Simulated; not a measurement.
# Cr2Fe2O6, a composed functional: a self-consistent calculation at fixed positions

Program: an electronic-structure code (development build), plane waves with its own PAW datasets. The cell matches entry 2107479 of the Crystallography Open Database, at 0.981 times its volume per atom.

## Input

Lengths are in Å, energies in eV and positions fractional. Keys for the starting density, mixing and convergence are left out.

```yaml
crystal:
  lattice:
    - [2.52230388, 1.45624919, 4.6243364]
    - [-2.52230388, 1.45624919, 4.6243364]
    - [0.0, -2.91250832, 4.6243364]
  atoms:
    - { symbol: Cr, position: [0.35412, 0.35412, 0.35412] }
    - { symbol: Cr, position: [0.64588, 0.64588, 0.64588] }
    - { symbol: Fe, position: [0.14523, 0.14523, 0.14523] }
    - { symbol: Fe, position: [0.85477, 0.85477, 0.85477] }
    - { symbol: O, position: [0.55162, 0.93892, 0.26852] }
    - { symbol: O, position: [0.26852, 0.55162, 0.93892] }
    - { symbol: O, position: [0.93892, 0.26852, 0.55162] }
    - { symbol: O, position: [0.44838, 0.06108, 0.73148] }
    - { symbol: O, position: [0.73148, 0.44838, 0.06108] }
    - { symbol: O, position: [0.06108, 0.73148, 0.44838] }
kpoints:
  mp_grid: { grid: [4, 4, 4], shift: [0.0, 0.0, 0.0] }
magnetization:
  spin_polarized: false
scf:
  occupations: { method: fermi_dirac }
  lower_state_search: "off"
hamiltonian:
  pseudopotentials: { kind: paw }
  xc: { exchange: { rpbe: 0.28, pbe: 0.72 }, correlation: lyp }
basis:
  ecutwfc: 420
```

## Result

- Free energy: -19134.9484 eV per cell, -1913.4948 eV per atom (its zero depends on the PAW datasets)
- Energy extrapolated to zero smearing: -19134.6832 eV per cell
- Valence electrons: 96
- k-points at the start of the run: 14
- Spin: not polarised

Electrons near each atom are the smooth valence density's integral over a sphere (radii in Å: Cr 1.40, Fe 1.40, O 0.95). The spheres may overlap, only waves up to 11 Å⁻¹ are summed, and the values aren't ionic charges.

| Atom | Electrons |
|---|---|
| Cr 1 | 14.21 |
| Cr 2 | 14.21 |
| Fe 3 | 15.76 |
| Fe 4 | 15.76 |
| O 5 | 5.68 |
| O 6 | 5.68 |
| O 7 | 5.68 |
| O 8 | 5.68 |
| O 9 | 5.68 |
| O 10 | 5.68 |

Long-wave Fourier components of the smooth valence density, as the integral over the cell of the density times exp(-iG·r), in electrons:

| h k l | d, Å | Re | Im |
|---|---|---|---|
| 1 1 1 | 4.624 | -2.00 | 0.00 |
| 0 1 0 | 4.167 | 1.28 | 0.00 |
| 1 0 0 | 4.167 | 1.28 | 0.00 |
| 0 0 1 | 4.167 | 1.28 | 0.00 |
| 0 1 1 | 3.697 | -14.7 | 0.00 |
| 1 1 0 | 3.697 | -14.7 | 0.00 |
| 1 0 1 | 3.697 | -14.7 | 0.00 |
| 1 2 1 | 2.716 | -31.3 | 0.00 |
| 2 1 1 | 2.716 | -31.3 | 0.00 |
| 1 1 2 | 2.716 | -31.3 | 0.00 |
| 1 -1 0 | 2.522 | 25.5 | 0.00 |
| 0 1 -1 | 2.522 | 25.5 | 0.00 |
| 1 0 -1 | 2.522 | 25.5 | 0.00 |
| 1 2 2 | 2.342 | -0.15 | 0.00 |

This state isn't known to be the ground state. Spin polarisation was switched off, and a magnetic state may lie much lower.
